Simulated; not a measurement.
# In2Sb4S8Br2, PBE: a self-consistent calculation at fixed positions

Program: an electronic-structure code (development build), plane waves with its own PAW datasets. The cell is a slab in vacuum. It was generated, and needn't be a real material.

## Input

Lengths are in Å, energies in eV and positions fractional. Keys for the starting density, mixing and convergence are left out.

```yaml
crystal:
  lattice:
    - [3.787975, 0.0, 0.0]
    - [-2.047247, -9.981153, 0.0]
    - [0.0, 0.0, 20.059998]
  atoms:
    - { symbol: In, position: [0.613777, 0.714876, 0.396351] }
    - { symbol: In, position: [0.982258, 0.419449, 0.465758] }
    - { symbol: Sb, position: [0.243438, 0.010011, 0.294343] }
    - { symbol: Sb, position: [0.983038, 0.595787, 0.08853] }
    - { symbol: Sb, position: [0.773714, 0.166557, 0.144849] }
    - { symbol: Sb, position: [0.462002, 0.46357, 0.240399] }
    - { symbol: S, position: [0.209432, 0.0569, 0.011682] }
    - { symbol: S, position: [0.036038, 0.553797, 0.359132] }
    - { symbol: S, position: [0.438689, 0.382401, 0.129575] }
    - { symbol: S, position: [0.847686, 0.237561, 0.243079] }
    - { symbol: S, position: [0.229853, 0.997276, 0.176545] }
    - { symbol: S, position: [0.011963, 0.621253, 0.19559] }
    - { symbol: S, position: [0.672543, 0.852967, 0.290892] }
    - { symbol: S, position: [0.589051, 0.781242, 0.090903] }
    - { symbol: Br, position: [0.218596, 0.873509, 0.451186] }
    - { symbol: Br, position: [0.362306, 0.262924, 0.411317] }
kpoints:
  mp_grid: { grid: [5, 2, 1], shift: [0.0, 0.5, 0.0] }
magnetization:
  spin_polarized: false
scf:
  occupations: { method: fermi_dirac }
  lower_state_search: "off"
hamiltonian:
  pseudopotentials: { kind: paw }
  xc: pbe
basis:
  ecutwfc: 420
```

## Result

- Free energy: -49915.3403 eV per cell, -3119.7088 eV per atom (its zero depends on the PAW datasets)
- Energy extrapolated to zero smearing: -49915.1896 eV per cell
- Valence electrons: 148
- k-points at the start of the run: 5
- Spin: not polarised

Electrons near each atom are the smooth valence density's integral over a sphere (radii in Å: In 1.40, Sb 1.40, S 1.32, Br 1.40). The spheres may overlap, only waves up to 11 Å⁻¹ are summed, and the values aren't ionic charges.

| Atom | Electrons |
|---|---|
| In 1 | 11.41 |
| In 2 | 11.44 |
| Sb 3 | 13.13 |
| Sb 4 | 13.20 |
| Sb 5 | 13.29 |
| Sb 6 | 13.03 |
| S 7 | 4.80 |
| S 8 | 5.33 |
| S 9 | 5.40 |
| S 10 | 5.61 |
| S 11 | 5.40 |
| S 12 | 5.57 |
| S 13 | 5.43 |
| S 14 | 5.11 |
| Br 15 | 6.07 |
| Br 16 | 6.12 |

Long-wave Fourier components of the smooth valence density, as its integral over the cell times exp(-iG·r), in electrons:

| h k l | d, Å | Re | Im |
|---|---|---|---|
| 0 0 1 | 20.060 | -2.01 | -99.3 |
| 0 0 2 | 10.030 | -12.3 | -5.84 |
| 0 1 0 | 9.981 | -11.2 | 0.20 |
| 0 1 1 | 8.936 | 3.88 | 0.49 |
| 0 1 -1 | 8.936 | 7.00 | -8.95 |
| 0 1 2 | 7.075 | -19.0 | 11.9 |
| 0 1 -2 | 7.075 | 2.37 | 3.01 |
| 0 0 3 | 6.687 | -15.3 | -23.9 |
| 0 1 3 | 5.555 | 27.5 | 29.5 |
| 0 1 -3 | 5.555 | 0.74 | 2.83 |
| 0 0 4 | 5.015 | -5.29 | 9.98 |
| 0 2 0 | 4.991 | 13.9 | -7.60 |
| 0 2 1 | 4.843 | -4.09 | -36.2 |
| 0 2 -1 | 4.843 | 11.4 | -12.6 |

This state isn't known to be the ground state.
